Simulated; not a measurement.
# TmF3Rb, PBEsol +U with spin-orbit coupling: a self-consistent calculation at fixed positions

Program: an electronic-structure code (development build), plane waves with its own PAW datasets. The cell is a known structure type with other elements put in, at an estimated volume. It was generated, and needn't be a real material.

## Input

Lengths are in Å, energies in eV and positions fractional. Keys for the starting density, mixing and convergence are left out.

```yaml
crystal:
  lattice:
    - [4.76961631, 0.0, 0.0]
    - [0.0, 4.76961631, 0.0]
    - [0.0, 0.0, 4.76961631]
  atoms:
    - { symbol: Tm, position: [0.0, 0.0, 0.0] }
    - { symbol: F, position: [0.5, 0.0, 0.0] }
    - { symbol: F, position: [0.0, 0.5, 0.0] }
    - { symbol: F, position: [0.0, 0.0, 0.5] }
    - { symbol: Rb, position: [0.5, 0.5, 0.5] }
kpoints:
  mp_grid: { grid: [4, 4, 4], shift: [0.5, 0.5, 0.5] }
magnetization:
  noncollinear: true
  spin_orbit: true
scf:
  occupations: { method: fermi_dirac, width: 0.0956 }
hamiltonian:
  pseudopotentials: { kind: paw_fr }
  xc: pbesol
  hubbard:
    projectors: all-electron-ortho-atomic
    sites: [{ species: Tm, l: f, u_eff: 4.1 }]
basis:
  ecutwfc: 420
```

## Result

- Free energy: -18435.7196 eV per cell, -3687.1439 eV per atom (its zero depends on the PAW datasets)
- Energy extrapolated to zero smearing: -18435.6545 eV per cell
- Valence electrons: 53
- k-points at the start of the run: 32 (the crystal's symmetry wasn't imposed)
- Spin: spinor wavefunctions, with every site's spin moment under 0.01 μB

Electrons near each atom are the smooth valence density's integral over a sphere (radii in Å: Tm 1.40, F 0.96, Rb 1.40). The spheres may overlap, only waves up to 11 Å⁻¹ are summed, and the values aren't ionic charges.

| Atom | Electrons |
|---|---|
| Tm 1 | 20.84 |
| F 2 | 6.66 |
| F 3 | 6.66 |
| F 4 | 6.66 |
| Rb 5 | 7.39 |

Eigenvalues of the Hubbard occupation matrices (spin and orbital together):

- Tm 1 4f: 0.38 0.38 1.00 1.00 1.00 1.00 1.00 1.00 1.00 1.00 1.00 1.00 1.00 1.00

Long-wave Fourier components of the smooth valence density, as its integral over the cell times exp(-iG·r), in electrons:

| h k l | d, Å | Re | Im |
|---|---|---|---|
| 0 0 1 | 4.770 | 19.4 | 0.00 |
| 0 1 0 | 4.770 | 19.4 | 0.00 |
| 1 0 0 | 4.770 | 19.4 | 0.00 |
| 0 1 1 | 3.373 | 15.7 | 0.00 |
| 0 1 -1 | 3.373 | 15.7 | 0.00 |
| 1 0 1 | 3.373 | 15.7 | 0.00 |
| 1 0 -1 | 3.373 | 15.7 | 0.00 |
| 1 1 0 | 3.373 | 15.7 | 0.00 |
| 1 -1 0 | 3.373 | 15.7 | 0.00 |
| 1 1 1 | 2.754 | -4.34 | 0.00 |
| 1 1 -1 | 2.754 | -4.34 | 0.00 |
| 1 -1 1 | 2.754 | -4.34 | 0.00 |
| 1 -1 -1 | 2.754 | -4.34 | 0.00 |
| 0 0 2 | 2.385 | 30.8 | 0.00 |

A later search on this cell and these settings reached a state 186 meV per atom lower, so the state above isn't the ground state. An open f shell has many self-consistent states, and a run often ends in a higher one.
